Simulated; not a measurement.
# W2Al2B2, r2SCAN: a self-consistent calculation at fixed positions

Program: an electronic-structure code (development build), plane waves with its own PAW datasets. The cell is strained, with displaced atoms. It was generated, and needn't be a real material.

## Input

Lengths are in Å, energies in eV and positions fractional. Keys for the starting density, mixing and convergence are left out.

```yaml
crystal:
  lattice:
    - [3.231304, -0.053071, -0.050121]
    - [1.730906, -7.221286, 0.13121]
    - [0.048561, 0.069719, -3.076642]
  atoms:
    - { symbol: W, position: [0.890687, 0.169787, 0.714244] }
    - { symbol: W, position: [0.045167, 0.830934, 0.245064] }
    - { symbol: Al, position: [0.302452, 0.40475, 0.215234] }
    - { symbol: Al, position: [0.651529, 0.614353, 0.698404] }
    - { symbol: B, position: [0.464959, 0.093535, 0.228254] }
    - { symbol: B, position: [0.575183, 0.934945, 0.740488] }
kpoints:
  mp_grid: { grid: [6, 3, 6], shift: [0.5, 0.0, 0.0] }
magnetization:
  spin_polarized: false
scf:
  occupations: { method: fermi_dirac }
  lower_state_search: "off"
hamiltonian:
  pseudopotentials: { kind: paw }
  xc: r2scan
basis:
  ecutwfc: 500
```

## Result

- Free energy: -22189.4736 eV per cell, -3698.2456 eV per atom (its zero depends on the PAW datasets)
- Energy extrapolated to zero smearing: -22189.4543 eV per cell
- Valence electrons: 40
- k-points at the start of the run: 54
- Spin: not polarised

Electrons near each atom are the smooth valence density's integral over a sphere (radii in Å: W 1.40, Al 1.40, B 1.15). The spheres may overlap, only waves up to 11 Å⁻¹ are summed, and the values aren't ionic charges.

| Atom | Electrons |
|---|---|
| W 1 | 12.86 |
| W 2 | 12.83 |
| Al 3 | 2.44 |
| Al 4 | 2.49 |
| B 5 | 3.33 |
| B 6 | 3.39 |

Long-wave Fourier components of the smooth valence density, as its integral over the cell times exp(-iG·r), in electrons:

| h k l | d, Å | Re | Im |
|---|---|---|---|
| 0 1 0 | 7.186 | 13.0 | -0.21 |
| 0 2 0 | 3.593 | -7.07 | -0.36 |
| 1 1 0 | 3.173 | 9.78 | 3.31 |
| 1 0 0 | 3.128 | 10.1 | 3.10 |
| 0 0 1 | 3.073 | -1.44 | -0.20 |
| 0 1 -1 | 2.873 | -10.9 | 1.21 |
| 0 1 1 | 2.781 | 9.48 | 1.28 |
| 1 2 0 | 2.720 | -2.31 | 0.40 |
| 1 -1 0 | 2.637 | -0.73 | 0.23 |
| 0 3 0 | 2.395 | -10.5 | 0.03 |
| 0 2 -1 | 2.389 | -7.06 | 0.74 |
| 0 2 1 | 2.285 | 7.47 | 1.23 |
| 1 0 1 | 2.239 | -5.59 | -1.68 |
| 1 1 1 | 2.232 | 4.30 | 1.40 |

This state isn't known to be the ground state.
